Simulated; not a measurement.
# Sm3Pd3Hg3, PBE: a self-consistent calculation at fixed positions

Program: an electronic-structure code (development build), plane waves with its own PAW datasets. The cell is strained, with displaced atoms. It was generated, and needn't be a real material.

## Input

Lengths are in Å, energies in eV and positions fractional. Keys for the starting density, mixing and convergence are left out.

```yaml
crystal:
  lattice:
    - [3.756628, 6.286612, 0.073817]
    - [-3.706828, 6.25786, 0.046257]
    - [0.013778, 0.034658, 3.788102]
  atoms:
    - { symbol: Sm, position: [0.60035, 0.39546, 0.496391] }
    - { symbol: Sm, position: [0.400689, 0.000414, 0.486725] }
    - { symbol: Sm, position: [0.998219, 0.605164, 0.504582] }
    - { symbol: Pd, position: [0.007066, 0.985662, 0.503889] }
    - { symbol: Pd, position: [0.349008, 0.332742, 0.996666] }
    - { symbol: Pd, position: [0.665633, 0.661672, 0.012987] }
    - { symbol: Hg, position: [0.261136, 0.733005, 0.988862] }
    - { symbol: Hg, position: [0.741061, 0.995446, 0.010824] }
    - { symbol: Hg, position: [0.006246, 0.257529, 0.00484] }
kpoints:
  mp_grid: { grid: [3, 3, 5], shift: [0.0, 0.0, 0.5] }
magnetization:
  spin_polarized: false
scf:
  occupations: { method: fermi_dirac }
  lower_state_search: "off"
hamiltonian:
  pseudopotentials: { kind: paw }
  xc: pbe
basis:
  ecutwfc: 420
```

## Result

- Free energy: -87083.9221 eV per cell, -9675.9913 eV per atom (its zero depends on the PAW datasets)
- Energy extrapolated to zero smearing: -87082.7531 eV per cell
- Valence electrons: 162
- k-points at the start of the run: 23
- Spin: not polarised

Electrons near each atom are the smooth valence density's integral over a sphere (radii in Å: Sm 1.40, Pd 1.40, Hg 1.40). The spheres may overlap, only waves up to 11 Å⁻¹ are summed, and the values aren't ionic charges.

| Atom | Electrons |
|---|---|
| Sm 1 | 13.85 |
| Sm 2 | 13.82 |
| Sm 3 | 13.82 |
| Pd 4 | 17.56 |
| Pd 5 | 17.52 |
| Pd 6 | 17.48 |
| Hg 7 | 18.87 |
| Hg 8 | 18.86 |
| Hg 9 | 18.80 |

Long-wave Fourier components of the smooth valence density, as its integral over the cell times exp(-iG·r), in electrons:

| h k l | d, Å | Re | Im |
|---|---|---|---|
| 1 0 0 | 6.436 | 5.70 | -0.36 |
| 0 1 0 | 6.392 | 6.72 | 1.60 |
| 1 1 0 | 6.271 | 8.35 | 2.47 |
| 0 0 1 | 3.788 | 26.0 | -1.74 |
| 1 -1 0 | 3.732 | 11.7 | 5.58 |
| 2 1 0 | 3.660 | 9.78 | -11.0 |
| 1 2 0 | 3.636 | 8.12 | 9.66 |
| 1 0 1 | 3.287 | -5.95 | 1.80 |
| 1 1 1 | 3.269 | -8.00 | 1.69 |
| 0 1 1 | 3.263 | -8.93 | -2.21 |
| 0 1 -1 | 3.254 | -7.83 | 0.01 |
| 1 0 -1 | 3.242 | -11.1 | -0.85 |
| 2 0 0 | 3.218 | 4.30 | -0.69 |
| 1 1 -1 | 3.216 | -5.37 | -2.15 |

This state isn't known to be the ground state.
